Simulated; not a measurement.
# O6Pb2TeMg, a composed functional: a self-consistent calculation at fixed positions

Program: an electronic-structure code (development build), plane waves with its own PAW datasets. The cell is strained, with displaced atoms. It was generated, and needn't be a real material.

## Input

Lengths are in Å, energies in eV and positions fractional. Keys for the starting density, mixing and convergence are left out.

```yaml
crystal:
  lattice:
    - [0.008348, 4.047595, 4.062993]
    - [4.039804, 0.007964, 4.063377]
    - [4.049776, 4.057951, -0.002009]
  atoms:
    - { symbol: O, position: [0.73223, 0.25837, 0.265091] }
    - { symbol: O, position: [0.262027, 0.731491, 0.258902] }
    - { symbol: O, position: [0.261373, 0.739998, 0.742399] }
    - { symbol: O, position: [0.747142, 0.256418, 0.731867] }
    - { symbol: O, position: [0.25311, 0.264852, 0.736068] }
    - { symbol: O, position: [0.745253, 0.724311, 0.268755] }
    - { symbol: Pb, position: [0.260782, 0.25285, 0.232752] }
    - { symbol: Pb, position: [0.755234, 0.747431, 0.75383] }
    - { symbol: Te, position: [0.502952, 0.501672, 0.501015] }
    - { symbol: Mg, position: [0.982905, 0.005969, 0.005805] }
kpoints:
  mp_grid: { grid: [4, 4, 4], shift: [0.5, 0.5, 0.0] }
magnetization:
  spin_polarized: false
scf:
  occupations: { method: fermi_dirac }
  lower_state_search: "off"
hamiltonian:
  pseudopotentials: { kind: paw }
  xc: { exchange: { pbe: 0.37, rpw86: 0.63 }, correlation: vwn5 }
basis:
  ecutwfc: 420
```

## Result

- Free energy: -36602.3962 eV per cell, -3660.2396 eV per atom (its zero depends on the PAW datasets)
- Energy extrapolated to zero smearing: -36602.3962 eV per cell
- Valence electrons: 90
- k-points at the start of the run: 32
- Spin: not polarised

Electrons near each atom are the smooth valence density's integral over a sphere (radii in Å: O 0.95, Pb 1.40, Te 1.40, Mg 1.40). The spheres may overlap, only waves up to 11 Å⁻¹ are summed, and the values aren't ionic charges.

| Atom | Electrons |
|---|---|
| O 1 | 5.78 |
| O 2 | 5.75 |
| O 3 | 5.76 |
| O 4 | 5.78 |
| O 5 | 5.74 |
| O 6 | 5.80 |
| Pb 7 | 11.76 |
| Pb 8 | 11.76 |
| Te 9 | 15.24 |
| Mg 10 | 9.38 |

Long-wave Fourier components of the smooth valence density, as its integral over the cell times exp(-iG·r), in electrons:

| h k l | d, Å | Re | Im |
|---|---|---|---|
| 0 0 1 | 4.686 | -5.27 | -0.15 |
| 1 1 1 | 4.683 | -5.97 | 0.63 |
| 0 1 0 | 4.671 | -7.00 | -0.29 |
| 1 0 0 | 4.670 | -5.96 | 1.09 |
| 1 1 0 | 4.064 | 10.8 | 1.14 |
| 1 0 1 | 4.049 | 10.7 | 0.30 |
| 0 1 1 | 4.041 | 10.7 | -0.47 |
| 0 1 -1 | 2.869 | 21.3 | -0.90 |
| 2 1 1 | 2.868 | 21.0 | -0.48 |
| 1 1 2 | 2.866 | 21.1 | -0.24 |
| 1 0 -1 | 2.866 | 21.0 | -1.48 |
| 1 2 1 | 2.865 | 21.2 | -0.47 |
| 1 -1 0 | 2.854 | 21.0 | 0.45 |
| 1 1 -1 | 2.450 | -2.14 | 1.03 |

This state isn't known to be the ground state.
